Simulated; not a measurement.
# Rh6CaAs4, PBE: a self-consistent calculation at fixed positions

Program: an electronic-structure code (development build), plane waves with its own PAW datasets. The cell is strained, with displaced atoms. It was generated, and needn't be a real material.

## Input

Lengths are in Å, energies in eV and positions fractional. Keys for the starting density, mixing and convergence are left out.

```yaml
crystal:
  lattice:
    - [6.873317, -0.057754, -0.130278]
    - [-3.486675, 6.148697, -0.206004]
    - [-0.067934, -0.163262, 3.719501]
  atoms:
    - { symbol: Rh, position: [0.534214, 0.445474, 0.027317] }
    - { symbol: Rh, position: [0.921565, 0.45458, 0.027092] }
    - { symbol: Rh, position: [0.518179, 0.073654, 0.973957] }
    - { symbol: Ca, position: [0.01717, 0.023829, 0.005046] }
    - { symbol: As, position: [0.836324, 0.206715, 0.502363] }
    - { symbol: As, position: [0.378099, 0.19352, 0.504097] }
    - { symbol: As, position: [0.804804, 0.631149, 0.496334] }
    - { symbol: As, position: [0.331252, 0.653788, 0.984328] }
    - { symbol: Rh, position: [0.206165, 0.802908, 0.489489] }
    - { symbol: Rh, position: [0.599714, 0.786038, 0.50696] }
    - { symbol: Rh, position: [0.19343, 0.397406, 0.487585] }
kpoints:
  mp_grid: { grid: [3, 3, 5], shift: [0.5, 0.5, 0.0] }
magnetization:
  spin_polarized: false
scf:
  occupations: { method: fermi_dirac }
  lower_state_search: "off"
hamiltonian:
  pseudopotentials: { kind: paw }
  xc: pbe
basis:
  ecutwfc: 420
```

## Result

- Free energy: -59662.4423 eV per cell, -5423.8584 eV per atom (its zero depends on the PAW datasets)
- Energy extrapolated to zero smearing: -59662.3757 eV per cell
- Valence electrons: 172
- k-points at the start of the run: 23
- Spin: not polarised

Electrons near each atom are the smooth valence density's integral over a sphere (radii in Å: Rh 1.40, Ca 1.40, As 1.40). The spheres may overlap, only waves up to 11 Å⁻¹ are summed, and the values aren't ionic charges.

| Atom | Electrons |
|---|---|
| Rh 1 | 16.83 |
| Rh 2 | 16.73 |
| Rh 3 | 16.63 |
| Ca 4 | 8.73 |
| As 5 | 14.87 |
| As 6 | 14.89 |
| As 7 | 14.90 |
| As 8 | 14.92 |
| Rh 9 | 16.70 |
| Rh 10 | 16.77 |
| Rh 11 | 17.03 |

Long-wave Fourier components of the smooth valence density, as its integral over the cell times exp(-iG·r), in electrons:

| h k l | d, Å | Re | Im |
|---|---|---|---|
| 0 1 0 | 6.101 | -19.0 | -2.03 |
| 1 -1 0 | 6.035 | -13.4 | 1.42 |
| 1 0 0 | 5.938 | -15.6 | -5.48 |
| 0 0 1 | 3.707 | -16.6 | -2.37 |
| 1 -2 0 | 3.530 | -3.59 | -4.44 |
| 1 1 0 | 3.471 | -6.23 | -5.53 |
| 2 -1 0 | 3.434 | -6.38 | 7.94 |
| 0 1 -1 | 3.300 | -6.97 | -12.7 |
| 1 0 -1 | 3.258 | -11.2 | 6.00 |
| 1 -1 1 | 3.173 | -12.6 | -7.57 |
| 1 -1 -1 | 3.144 | -8.90 | -4.13 |
| 0 2 0 | 3.051 | -6.58 | -7.05 |
| 0 1 1 | 3.050 | -8.54 | -1.28 |
| 1 0 1 | 3.042 | -9.86 | -1.10 |

This state isn't known to be the ground state.
